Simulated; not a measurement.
# Pt2Li4, PBE with spin-orbit coupling: a self-consistent calculation at fixed positions

Program: an electronic-structure code (development build), plane waves with its own PAW datasets. The cell is a known structure type with other elements put in, at an estimated volume, with no exact symmetry. It was generated, and needn't be a real material.

## Input

Lengths are in Å, energies in eV and positions fractional. Keys for the starting density, mixing and convergence are left out.

```yaml
crystal:
  lattice:
    - [2.13447017, 3.77486015, 0.01253796]
    - [-2.19579215, 3.81946754, 2.69433799]
    - [2.24049487, -3.82687049, 2.73958462]
  atoms:
    - { symbol: Pt, position: [0.994142, 0.000297, 0.985127] }
    - { symbol: Pt, position: [0.021798, 0.503372, 0.487976] }
    - { symbol: Li, position: [0.310838, 0.345145, 0.011914] }
    - { symbol: Li, position: [0.323142, 0.92728, 0.537122] }
    - { symbol: Li, position: [0.670889, 0.148938, 0.386751] }
    - { symbol: Li, position: [0.613398, 0.627272, 0.872709] }
kpoints:
  mp_grid: { grid: [5, 4, 4], shift: [0.5, 0.5, 0.0] }
magnetization:
  noncollinear: true
  spin_orbit: true
scf:
  occupations: { method: fermi_dirac, width: 0.0404 }
hamiltonian:
  pseudopotentials: { kind: paw_fr }
  xc: pbe
basis:
  ecutwfc: 420
```

## Result

- Free energy: -25936.6201 eV per cell, -4322.7700 eV per atom (its zero depends on the PAW datasets)
- Energy extrapolated to zero smearing: -25936.6135 eV per cell
- Valence electrons: 48
- k-points at the start of the run: 40
- Spin: spinor wavefunctions, with every site's spin moment under 0.01 μB

Electrons near each atom are the smooth valence density's integral over a sphere (radii in Å: Pt 1.40, Li 1.40). The spheres may overlap, only waves up to 11 Å⁻¹ are summed, and the values aren't ionic charges.

| Atom | Electrons |
|---|---|
| Pt 1 | 16.91 |
| Pt 2 | 16.90 |
| Li 3 | 2.84 |
| Li 4 | 2.80 |
| Li 5 | 2.88 |
| Li 6 | 2.83 |

Long-wave Fourier components of the smooth valence density, as its integral over the cell times exp(-iG·r), in electrons:

| h k l | d, Å | Re | Im |
|---|---|---|---|
| 0 0 1 | 4.457 | -0.10 | 0.76 |
| 0 1 0 | 4.393 | 0.53 | -0.83 |
| 0 1 -1 | 3.812 | 23.6 | -1.41 |
| 1 1 -1 | 3.798 | 20.6 | -2.47 |
| 1 0 0 | 3.740 | 21.4 | -1.93 |
| 1 1 0 | 3.399 | -0.01 | 1.80 |
| 1 0 -1 | 3.379 | -0.44 | 1.97 |
| 0 1 1 | 2.717 | 13.3 | 0.04 |
| 1 1 -2 | 2.559 | -0.16 | 0.56 |
| 1 2 -1 | 2.542 | 1.11 | 4.03 |
| 1 0 1 | 2.532 | 0.17 | 0.76 |
| 1 -1 0 | 2.500 | 0.37 | 1.12 |
| 0 1 -2 | 2.316 | 0.29 | -0.38 |
| 0 2 -1 | 2.289 | -1.15 | -0.11 |

This state isn't known to be the ground state.
